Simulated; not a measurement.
# Ti2O2, PBE: a self-consistent calculation at fixed positions

Program: an electronic-structure code (development build), plane waves with its own PAW datasets. The cell is a known structure type with other elements put in, at an estimated volume. It was generated, and needn't be a real material.

## Input

Lengths are in Å, energies in eV and positions fractional. Keys for the starting density, mixing and convergence are left out.

```yaml
crystal:
  lattice:
    - [2.30267426, 2.30267426, 0.0]
    - [-2.30267426, 2.30267426, 0.0]
    - [0.0, 0.0, 4.60534852]
  atoms:
    - { symbol: Ti, position: [0.0, 0.0, 0.0], spin: 2.0 }
    - { symbol: Ti, position: [0.5, 0.5, 0.5], spin: 2.0 }
    - { symbol: O, position: [0.0, 0.0, 0.5] }
    - { symbol: O, position: [0.5, 0.5, 0.0] }
kpoints:
  mp_grid: { grid: [6, 6, 4], shift: [0.0, 0.0, 0.5] }
magnetization:
  spin_polarized: true
scf:
  occupations: { method: fermi_dirac, width: 0.0519 }
hamiltonian:
  pseudopotentials: { kind: paw }
  xc: pbe
basis:
  ecutwfc: 420
```

## Result

- Free energy: -6137.3169 eV per cell, -1534.3292 eV per atom (its zero depends on the PAW datasets)
- Energy extrapolated to zero smearing: -6137.2969 eV per cell
- Valence electrons: 36
- k-points at the start of the run: 72 (the crystal's symmetry wasn't imposed)
- Spin: collinear
- Total spin moment of the cell: about 0.0 μB

Electrons near each atom are the smooth valence density's integral over a sphere (radii in Å: Ti 1.40, O 0.95). The spheres may overlap, only waves up to 11 Å⁻¹ are summed, and the values aren't ionic charges. The spin moments are the program's own, from other spheres that don't overlap.

| Atom | Electrons | Spin moment, μB |
|---|---|---|
| Ti 1 | 10.80 | -0.62 |
| Ti 2 | 10.80 | 0.62 |
| O 3 | 5.63 | 0.00 |
| O 4 | 5.63 | 0.00 |

Long-wave Fourier components of the smooth valence density, as its integral over the cell times exp(-iG·r), in electrons:

| h k l | d, Å | Re | Im |
|---|---|---|---|
| 0 1 1 | 2.659 | 5.06 | 0.00 |
| 0 1 -1 | 2.659 | 5.06 | 0.00 |
| 1 0 1 | 2.659 | 5.06 | 0.00 |
| 1 0 -1 | 2.659 | 5.06 | 0.00 |
| 0 0 2 | 2.303 | 18.5 | 0.00 |
| 1 1 0 | 2.303 | 18.6 | 0.00 |
| 1 -1 0 | 2.303 | 18.6 | 0.00 |
| 0 2 0 | 1.628 | 11.4 | 0.00 |
| 1 1 2 | 1.628 | 11.4 | 0.00 |
| 1 1 -2 | 1.628 | 11.4 | 0.00 |
| 1 -1 2 | 1.628 | 11.4 | 0.00 |
| 1 -1 -2 | 1.628 | 11.4 | 0.00 |
| 2 0 0 | 1.628 | 11.4 | 0.00 |
| 0 1 3 | 1.389 | 2.09 | 0.00 |

This state isn't known to be the ground state.
